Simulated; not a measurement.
# Os4Th2, PBE: a self-consistent calculation at fixed positions

Program: an electronic-structure code (development build), plane waves with its own PAW datasets. The cell is disordered. It was generated, and needn't be a real material.

## Input

Lengths are in Å, energies in eV and positions fractional. Keys for the starting density, mixing and convergence are left out.

```yaml
crystal:
  lattice:
    - [4.553423, 0.168892, -0.402725]
    - [0.014325, 5.040228, -0.717433]
    - [0.366435, 0.598049, 5.235501]
  atoms:
    - { symbol: Os, position: [0.354917, 0.116469, 0.726277] }
    - { symbol: Os, position: [0.805669, 0.681229, 0.35864] }
    - { symbol: Os, position: [0.855376, 0.896341, 0.791042] }
    - { symbol: Os, position: [0.87443, 0.379598, 0.723252] }
    - { symbol: Th, position: [0.089367, 0.144879, 0.235516] }
    - { symbol: Th, position: [0.374477, 0.622628, 0.968786] }
kpoints:
  mp_grid: { grid: [4, 4, 4], shift: [0.0, 0.5, 0.5] }
magnetization:
  spin_polarized: false
scf:
  occupations: { method: fermi_dirac }
  lower_state_search: "off"
hamiltonian:
  pseudopotentials: { kind: paw }
  xc: pbe
basis:
  ecutwfc: 420
```

## Result

- Free energy: -72002.1206 eV per cell, -12000.3534 eV per atom (its zero depends on the PAW datasets)
- Energy extrapolated to zero smearing: -72002.0099 eV per cell
- Valence electrons: 88
- k-points at the start of the run: 32
- Spin: not polarised

Electrons near each atom are the smooth valence density's integral over a sphere (radii in Å: Os 1.40, Th 1.40). The spheres may overlap, only waves up to 11 Å⁻¹ are summed, and the values aren't ionic charges.

| Atom | Electrons |
|---|---|
| Os 1 | 15.24 |
| Os 2 | 14.98 |
| Os 3 | 15.33 |
| Os 4 | 15.29 |
| Th 5 | 8.86 |
| Th 6 | 8.99 |

Long-wave Fourier components of the smooth valence density, as its integral over the cell times exp(-iG·r), in electrons:

| h k l | d, Å | Re | Im |
|---|---|---|---|
| 0 0 1 | 5.280 | -0.40 | 22.1 |
| 0 1 0 | 5.082 | 4.25 | 1.42 |
| 1 0 0 | 4.568 | 14.0 | 11.5 |
| 0 1 -1 | 3.712 | -9.25 | -6.80 |
| 0 1 1 | 3.614 | 12.5 | 9.02 |
| 1 1 0 | 3.488 | -15.2 | -7.70 |
| 1 0 -1 | 3.476 | -2.66 | -7.15 |
| 1 0 1 | 3.433 | -5.26 | -8.41 |
| 1 -1 0 | 3.314 | 11.9 | -8.57 |
| 1 1 -1 | 2.948 | 13.0 | 5.77 |
| 1 1 1 | 2.873 | 7.86 | 2.52 |
| 1 -1 1 | 2.817 | 2.39 | 1.37 |
| 1 -1 -1 | 2.796 | -2.46 | 16.4 |
| 0 0 2 | 2.640 | -23.3 | 7.51 |

This state isn't known to be the ground state.
